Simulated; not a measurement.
# CaSnB2F6, PBEsol: a self-consistent calculation at fixed positions

Program: an electronic-structure code (development build), plane waves with its own PAW datasets. The cell is a slab in vacuum. It was generated, and needn't be a real material.

## Input

Lengths are in Å, energies in eV and positions fractional. Keys for the starting density, mixing and convergence are left out.

```yaml
crystal:
  lattice:
    - [6.58026, 0.0, 0.0]
    - [2.033543, -4.774608, 0.0]
    - [0.0, 0.0, 20.57432971]
  atoms:
    - { symbol: Ca, position: [0.850927, 0.651496, 0.57757829] }
    - { symbol: Sn, position: [0.40443, 0.374408, 0.47436091] }
    - { symbol: B, position: [0.678392, 0.721763, 0.41313618] }
    - { symbol: B, position: [0.155303, 0.000878, 0.53142412] }
    - { symbol: F, position: [0.641534, 0.587353, 0.47696294] }
    - { symbol: F, position: [0.696054, 0.003735, 0.42762644] }
    - { symbol: F, position: [0.583248, 0.192663, 0.56550063] }
    - { symbol: F, position: [0.20921, 0.109763, 0.47786941] }
    - { symbol: F, position: [0.145809, 0.712116, 0.52028162] }
    - { symbol: F, position: [0.098795, 0.112144, 0.58686382] }
kpoints:
  mp_grid: { grid: [3, 4, 1], shift: [0.5, 0.0, 0.0] }
magnetization:
  spin_polarized: false
scf:
  occupations: { method: fermi_dirac }
  lower_state_search: "off"
hamiltonian:
  pseudopotentials: { kind: paw }
  xc: pbesol
efield:
  axis: 3
  dipole_correction: true
basis:
  ecutwfc: 420
```

## Result

- Free energy: -12847.9718 eV per cell, -1284.7972 eV per atom (its zero depends on the PAW datasets)
- Energy extrapolated to zero smearing: -12847.8967 eV per cell
- Valence electrons: 72
- k-points at the start of the run: 7
- Spin: not polarised

Electrons near each atom are the smooth valence density's integral over a sphere (radii in Å: Ca 1.40, Sn 1.40, B 1.15, F 0.96). The spheres may overlap, only waves up to 11 Å⁻¹ are summed, and the values aren't ionic charges.

| Atom | Electrons |
|---|---|
| Ca 1 | 8.27 |
| Sn 2 | 12.21 |
| B 3 | 2.99 |
| B 4 | 5.55 |
| F 5 | 6.75 |
| F 6 | 6.71 |
| F 7 | 6.63 |
| F 8 | 6.84 |
| F 9 | 6.78 |
| F 10 | 6.87 |

Long-wave Fourier components of the smooth valence density, as its integral over the cell times exp(-iG·r), in electrons:

| h k l | d, Å | Re | Im |
|---|---|---|---|
| 0 0 1 | 20.574 | -66.8 | 3.61 |
| 0 0 2 | 10.287 | 53.0 | -5.61 |
| 0 0 3 | 6.858 | -34.7 | 5.10 |
| 1 0 0 | 6.054 | -5.98 | -0.47 |
| 1 0 1 | 5.808 | 7.61 | 8.46 |
| 1 0 -1 | 5.808 | 4.90 | -4.97 |
| 1 0 2 | 5.218 | -8.99 | -16.8 |
| 1 0 -2 | 5.218 | -4.76 | 6.60 |
| 0 0 4 | 5.144 | 16.7 | -2.06 |
| 0 1 0 | 4.775 | 0.97 | -4.49 |
| 1 1 0 | 4.765 | -3.15 | 7.06 |
| 0 1 1 | 4.651 | 0.56 | 4.79 |
| 0 1 -1 | 4.651 | -0.82 | 3.87 |
| 1 1 1 | 4.642 | 4.35 | -6.75 |

This state isn't known to be the ground state.
